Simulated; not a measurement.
# Br3PbCs, r2SCAN: a self-consistent calculation at fixed positions

Program: an electronic-structure code (development build), plane waves with its own PAW datasets. The cell is strained, with displaced atoms. It was generated, and needn't be a real material.

## Input

Lengths are in Å, energies in eV and positions fractional. Keys for the starting density, mixing and convergence are left out.

```yaml
crystal:
  lattice:
    - [5.940555, 0.013895, 0.093745]
    - [0.013895, 5.996752, 0.007615]
    - [0.093745, 0.007615, 5.767476]
  atoms:
    - { symbol: Br, position: [0.060604, 0.511237, 0.516039] }
    - { symbol: Br, position: [0.49711, 0.021967, 0.452893] }
    - { symbol: Br, position: [0.510554, 0.505249, 0.012946] }
    - { symbol: Pb, position: [0.470498, 0.475998, 0.509046] }
    - { symbol: Cs, position: [0.991486, 0.016966, 0.008029] }
kpoints:
  mp_grid: { grid: [3, 3, 3], shift: [0.5, 0.5, 0.0] }
magnetization:
  spin_polarized: false
scf:
  occupations: { method: fermi_dirac }
  lower_state_search: "off"
hamiltonian:
  pseudopotentials: { kind: paw }
  xc: r2scan
basis:
  ecutwfc: 500
```

## Result

- Free energy: -25992.0672 eV per cell, -5198.4134 eV per atom (its zero depends on the PAW datasets)
- Energy extrapolated to zero smearing: -25992.0672 eV per cell
- Valence electrons: 44
- k-points at the start of the run: 14
- Spin: not polarised

Electrons near each atom are the smooth valence density's integral over a sphere (radii in Å: Br 1.40, Pb 1.40, Cs 1.40). The spheres may overlap, only waves up to 11 Å⁻¹ are summed, and the values aren't ionic charges.

| Atom | Electrons |
|---|---|
| Br 1 | 6.21 |
| Br 2 | 6.12 |
| Br 3 | 6.11 |
| Pb 4 | 12.02 |
| Cs 5 | 6.66 |

Long-wave Fourier components of the smooth valence density, as its integral over the cell times exp(-iG·r), in electrons:

| h k l | d, Å | Re | Im |
|---|---|---|---|
| 0 1 0 | 5.997 | -10.7 | -2.60 |
| 1 0 0 | 5.938 | -11.0 | -3.56 |
| 0 0 1 | 5.765 | -10.3 | -1.22 |
| 1 1 0 | 4.229 | 10.0 | 5.00 |
| 1 -1 0 | 4.210 | 10.3 | 1.61 |
| 1 0 1 | 4.204 | 10.3 | 5.40 |
| 0 1 1 | 4.161 | 9.86 | -0.83 |
| 0 1 -1 | 4.151 | 10.2 | 3.54 |
| 1 0 -1 | 4.072 | 9.56 | 2.69 |
| 1 1 1 | 3.451 | 5.87 | -4.60 |
| 1 -1 1 | 3.434 | 5.44 | 0.35 |
| 1 1 -1 | 3.371 | 5.96 | -5.84 |
| 1 -1 -1 | 3.366 | 5.71 | -1.02 |
| 0 2 0 | 2.998 | 18.6 | 0.16 |

This state isn't known to be the ground state.
